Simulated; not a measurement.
# Cu2Te3Zn2P4, PBE: a self-consistent calculation at fixed positions

Program: an electronic-structure code (development build), plane waves with its own PAW datasets. The cell is a known structure type with other elements put in, then strained and with its atoms displaced. It was generated, and needn't be a real material.

## Input

Lengths are in Å, energies in eV and positions fractional. Keys for the starting density, mixing and convergence are left out.

```yaml
crystal:
  lattice:
    - [4.078708, -0.068271, 0.011102]
    - [-2.098478, 3.654112, -0.175635]
    - [0.040691, -0.719803, 14.90397]
  atoms:
    - { symbol: Cu, position: [0.314439, 0.674031, 0.13556] }
    - { symbol: Cu, position: [0.671259, 0.3075, 0.849537] }
    - { symbol: Te, position: [0.095539, 0.979291, 0.020416] }
    - { symbol: Zn, position: [0.384676, 0.690465, 0.56602] }
    - { symbol: Zn, position: [0.708635, 0.42588, 0.452241] }
    - { symbol: Te, position: [0.998308, 0.039513, 0.269099] }
    - { symbol: Te, position: [0.974193, 0.995556, 0.714966] }
    - { symbol: P, position: [0.261485, 0.628836, 0.853464] }
    - { symbol: P, position: [0.729805, 0.380596, 0.146448] }
    - { symbol: P, position: [0.255714, 0.701115, 0.388062] }
    - { symbol: P, position: [0.743495, 0.377608, 0.595931] }
kpoints:
  mp_grid: { grid: [5, 5, 2], shift: [0.0, 0.5, 0.0] }
magnetization:
  spin_polarized: false
scf:
  occupations: { method: fermi_dirac }
  lower_state_search: "off"
hamiltonian:
  pseudopotentials: { kind: paw }
  xc: pbe
basis:
  ecutwfc: 420
```

## Result

- Free energy: -43846.9512 eV per cell, -3986.0865 eV per atom (its zero depends on the PAW datasets)
- Energy extrapolated to zero smearing: -43846.8609 eV per cell
- Valence electrons: 130
- k-points at the start of the run: 26
- Spin: not polarised

Electrons near each atom are the smooth valence density's integral over a sphere (radii in Å: Cu 1.40, Te 1.40, Zn 1.40, P 1.39). The spheres may overlap, only waves up to 11 Å⁻¹ are summed, and the values aren't ionic charges.

| Atom | Electrons |
|---|---|
| Cu 1 | 18.79 |
| Cu 2 | 18.65 |
| Te 3 | 13.96 |
| Zn 4 | 11.41 |
| Zn 5 | 11.60 |
| Te 6 | 13.96 |
| Te 7 | 13.96 |
| P 8 | 4.51 |
| P 9 | 4.64 |
| P 10 | 4.45 |
| P 11 | 4.74 |

Long-wave Fourier components of the smooth valence density, as its integral over the cell times exp(-iG·r), in electrons:

| h k l | d, Å | Re | Im |
|---|---|---|---|
| 0 0 1 | 14.854 | 9.68 | -0.27 |
| 0 0 2 | 7.427 | -4.44 | -8.78 |
| 0 0 3 | 4.951 | -19.7 | -5.14 |
| 0 0 4 | 3.713 | -7.70 | -8.76 |
| 0 1 0 | 3.606 | 1.54 | 3.52 |
| 1 -1 0 | 3.600 | -3.20 | -4.27 |
| 0 1 -1 | 3.583 | -4.77 | -2.31 |
| 1 -1 1 | 3.540 | 9.23 | -7.24 |
| 1 0 0 | 3.501 | 6.46 | -1.95 |
| 1 -1 -1 | 3.459 | -13.7 | -3.00 |
| 1 0 -1 | 3.441 | 23.2 | -5.89 |
| 0 1 1 | 3.430 | 24.1 | -1.57 |
| 1 0 1 | 3.375 | -13.1 | -15.2 |
| 0 1 -2 | 3.372 | -45.0 | 12.2 |

This state isn't known to be the ground state.
